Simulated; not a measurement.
# Pd3Ag3V3, r2SCAN: a self-consistent calculation at fixed positions

Program: an electronic-structure code (development build), plane waves with its own PAW datasets. The cell is a known structure type with other elements put in, at an estimated volume. It was generated, and needn't be a real material.

## Input

Lengths are in Å, energies in eV and positions fractional. Keys for the starting density, mixing and convergence are left out.

```yaml
crystal:
  lattice:
    - [3.179532, 5.507109, 0.0]
    - [-3.179532, 5.507109, 0.0]
    - [0.0, 0.0, 3.896072]
  atoms:
    - { symbol: Pd, position: [0.5618, 0.4382, 0.5] }
    - { symbol: Pd, position: [0.4382, 0.0, 0.5] }
    - { symbol: Pd, position: [0.0, 0.5618, 0.5] }
    - { symbol: Ag, position: [0.2434, 0.7566, 0.0] }
    - { symbol: Ag, position: [0.7566, 0.0, 0.0] }
    - { symbol: Ag, position: [0.0, 0.2434, 0.0] }
    - { symbol: V, position: [0.6667, 0.6666, 0.0] }
    - { symbol: V, position: [0.3333, 0.3334, 0.0] }
    - { symbol: V, position: [0.0, 0.0, 0.5] }
kpoints:
  mp_grid: { grid: [3, 3, 5], shift: [0.0, 0.0, 0.5] }
magnetization:
  spin_polarized: false
scf:
  occupations: { method: fermi_dirac }
  lower_state_search: "off"
hamiltonian:
  pseudopotentials: { kind: paw }
  xc: r2scan
basis:
  ecutwfc: 500
```

## Result

- Free energy: -52514.3954 eV per cell, -5834.9328 eV per atom (its zero depends on the PAW datasets)
- Energy extrapolated to zero smearing: -52514.1793 eV per cell
- Valence electrons: 150
- k-points at the start of the run: 12
- Spin: not polarised

Electrons near each atom are the smooth valence density's integral over a sphere (radii in Å: Pd 1.40, Ag 1.40, V 1.40). The spheres may overlap, only waves up to 11 Å⁻¹ are summed, and the values aren't ionic charges.

| Atom | Electrons |
|---|---|
| Pd 1 | 17.36 |
| Pd 2 | 17.36 |
| Pd 3 | 17.36 |
| Ag 4 | 18.55 |
| Ag 5 | 18.55 |
| Ag 6 | 18.55 |
| V 7 | 12.25 |
| V 8 | 12.25 |
| V 9 | 12.42 |

Long-wave Fourier components of the smooth valence density, as its integral over the cell times exp(-iG·r), in electrons:

| h k l | d, Å | Re | Im |
|---|---|---|---|
| 0 1 0 | 5.507 | 4.65 | 0.00 |
| 1 1 0 | 5.507 | 4.66 | 0.00 |
| 1 0 0 | 5.507 | 4.66 | 0.00 |
| 0 0 1 | 3.896 | 12.4 | 0.00 |
| 0 1 1 | 3.181 | 7.31 | 0.00 |
| 0 1 -1 | 3.181 | 7.31 | 0.00 |
| 1 1 1 | 3.181 | 7.32 | 0.00 |
| 1 1 -1 | 3.181 | 7.32 | 0.00 |
| 1 0 1 | 3.181 | 7.32 | 0.00 |
| 1 0 -1 | 3.181 | 7.32 | 0.00 |
| 1 2 0 | 3.179 | 0.01 | 7.34 |
| 1 -1 0 | 3.179 | 0.01 | 7.34 |
| 2 1 0 | 3.179 | 0.01 | -7.34 |
| 0 2 0 | 2.754 | 14.7 | 0.00 |

This state isn't known to be the ground state.
